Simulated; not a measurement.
# Fe2O2Br2, PBE +U: a self-consistent calculation at fixed positions

Program: an electronic-structure code (development build), plane waves with its own PAW datasets. The cell is a known structure type with other elements put in, then strained and with its atoms displaced. It was generated, and needn't be a real material.

## Input

Lengths are in Å, energies in eV and positions fractional. Keys for the starting density, mixing and convergence are left out.

```yaml
crystal:
  lattice:
    - [3.852386, -0.039091, -0.013735]
    - [-0.082874, 8.590969, 0.017622]
    - [-0.012087, 0.007315, 3.591639]
  atoms:
    - { symbol: Fe, position: [0.010794, 0.087093, 0.5038], spin: 4.0 }
    - { symbol: Fe, position: [0.504225, 0.899916, 0.996861], spin: -4.0 }
    - { symbol: O, position: [0.994545, 0.918178, 0.98517] }
    - { symbol: O, position: [0.492584, 0.086761, 0.493437] }
    - { symbol: Br, position: [0.003981, 0.299298, 4.7e-05] }
    - { symbol: Br, position: [0.494253, 0.702112, 0.509674] }
kpoints:
  mp_grid: { grid: [5, 2, 5], shift: [0.5, 0.0, 0.0] }
magnetization:
  spin_polarized: true
scf:
  occupations: { method: fermi_dirac }
hamiltonian:
  pseudopotentials: { kind: paw }
  xc: pbe
  hubbard: { projectors: atomic, sites: [{ species: Fe, l: d, u_eff: 4.41 }] }
basis:
  ecutwfc: 420
```

## Result

- Free energy: -15657.3044 eV per cell, -2609.5507 eV per atom (its zero depends on the PAW datasets)
- Energy extrapolated to zero smearing: -15657.2957 eV per cell
- Valence electrons: 58
- k-points at the start of the run: 26
- Spin: collinear
- Total spin moment of the cell: about 0.0 μB

Electrons near each atom are the smooth valence density's integral over a sphere (radii in Å: Fe 1.40, O 0.95, Br 1.40). The spheres may overlap, only waves up to 11 Å⁻¹ are summed, and the values aren't ionic charges. The spin moments are the program's own, from other spheres that don't overlap.

| Atom | Electrons | Spin moment, μB |
|---|---|---|
| Fe 1 | 15.49 | 3.61 |
| Fe 2 | 15.49 | -3.63 |
| O 3 | 5.67 | -0.04 |
| O 4 | 5.65 | 0.02 |
| Br 5 | 6.06 | 0.24 |
| Br 6 | 6.11 | -0.22 |

Long-wave Fourier components of the smooth valence density, as its integral over the cell times exp(-iG·r), in electrons:

| h k l | d, Å | Re | Im |
|---|---|---|---|
| 0 1 0 | 8.590 | 31.3 | 0.85 |
| 0 2 0 | 4.295 | 7.56 | 0.75 |
| 1 0 0 | 3.852 | -0.03 | -0.83 |
| 0 0 1 | 3.592 | 0.00 | 1.02 |
| 1 -1 0 | 3.541 | 1.35 | 15.0 |
| 1 1 0 | 3.489 | -0.22 | -15.6 |
| 0 1 1 | 3.318 | -1.01 | 11.9 |
| 0 1 -1 | 3.309 | 0.02 | 10.7 |
| 1 -2 0 | 2.896 | 3.18 | 9.48 |
| 0 3 0 | 2.863 | -0.28 | -0.57 |
| 1 2 0 | 2.840 | 0.63 | -9.77 |
| 0 2 1 | 2.761 | -1.75 | 29.9 |
| 0 2 -1 | 2.750 | -0.97 | 29.4 |
| 1 0 -1 | 2.636 | -8.21 | 0.89 |

This state isn't known to be the ground state.
